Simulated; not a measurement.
# KCo2PS4, r2SCAN: a self-consistent calculation at fixed positions

Program: an electronic-structure code (development build), plane waves with its own PAW datasets. The cell is a slab in vacuum. It was generated, and needn't be a real material.

## Input

Lengths are in Å, energies in eV and positions fractional. Keys for the starting density, mixing and convergence are left out.

```yaml
crystal:
  lattice:
    - [5.993267, 0.0, 0.0]
    - [0.026111, -9.246153, 0.0]
    - [0.0, 0.0, 14.011839]
  atoms:
    - { symbol: K, position: [0.717763, 0.143932, 0.146622] }
    - { symbol: Co, position: [0.200059, 0.888002, 0.148877], spin: 3.0 }
    - { symbol: Co, position: [0.225025, 0.395169, 0.141886], spin: -3.0 }
    - { symbol: P, position: [0.707233, 0.630954, 0.1529] }
    - { symbol: S, position: [0.232927, 0.149635, 0.065824] }
    - { symbol: S, position: [0.823084, 0.841075, 0.079633] }
    - { symbol: S, position: [0.37986, 0.653475, 0.123734] }
    - { symbol: S, position: [0.820618, 0.460763, 0.082709] }
kpoints:
  mp_grid: { grid: [3, 2, 1], shift: [0.5, 0.0, 0.0] }
magnetization:
  spin_polarized: true
scf:
  occupations: { method: fermi_dirac }
hamiltonian:
  pseudopotentials: { kind: paw }
  xc: r2scan
basis:
  ecutwfc: 500
```

## Result

- Free energy: -16187.1050 eV per cell, -2023.3881 eV per atom (its zero depends on the PAW datasets)
- Energy extrapolated to zero smearing: -16187.0612 eV per cell
- Valence electrons: 72
- k-points at the start of the run: 4
- Spin: collinear
- Total spin moment of the cell: about 0.1 μB

Electrons near each atom are the smooth valence density's integral over a sphere (radii in Å: K 1.40, Co 1.39, P 1.39, S 1.32). The spheres may overlap, only waves up to 11 Å⁻¹ are summed, and the values aren't ionic charges. The spin moments are the program's own, from other spheres that don't overlap.

| Atom | Electrons | Spin moment, μB |
|---|---|---|
| K 1 | 7.85 | 0.00 |
| Co 2 | 15.81 | 2.44 |
| Co 3 | 15.77 | -2.44 |
| P 4 | 5.09 | 0.02 |
| S 5 | 5.13 | -0.04 |
| S 6 | 5.22 | 0.12 |
| S 7 | 5.49 | 0.00 |
| S 8 | 5.48 | -0.03 |

Long-wave Fourier components of the smooth valence density, as its integral over the cell times exp(-iG·r), in electrons:

| h k l | d, Å | Re | Im |
|---|---|---|---|
| 0 0 1 | 14.012 | 48.1 | -49.0 |
| 0 1 0 | 9.246 | -0.67 | 0.80 |
| 0 1 1 | 7.717 | 0.69 | 0.43 |
| 0 1 -1 | 7.717 | -1.68 | -0.70 |
| 0 0 2 | 7.006 | -2.22 | -59.8 |
| 1 0 0 | 5.993 | 6.03 | -18.3 |
| 0 1 2 | 5.584 | 0.36 | -0.49 |
| 0 1 -2 | 5.584 | -0.76 | -2.38 |
| 1 0 1 | 5.510 | -10.2 | -14.5 |
| 1 0 -1 | 5.510 | 19.3 | -7.42 |
| 1 1 0 | 5.036 | 2.21 | 0.24 |
| 1 -1 0 | 5.023 | 3.34 | -0.06 |
| 1 1 1 | 4.739 | 0.99 | -4.31 |
| 1 1 -1 | 4.739 | -1.64 | 3.48 |

This state isn't known to be the ground state.
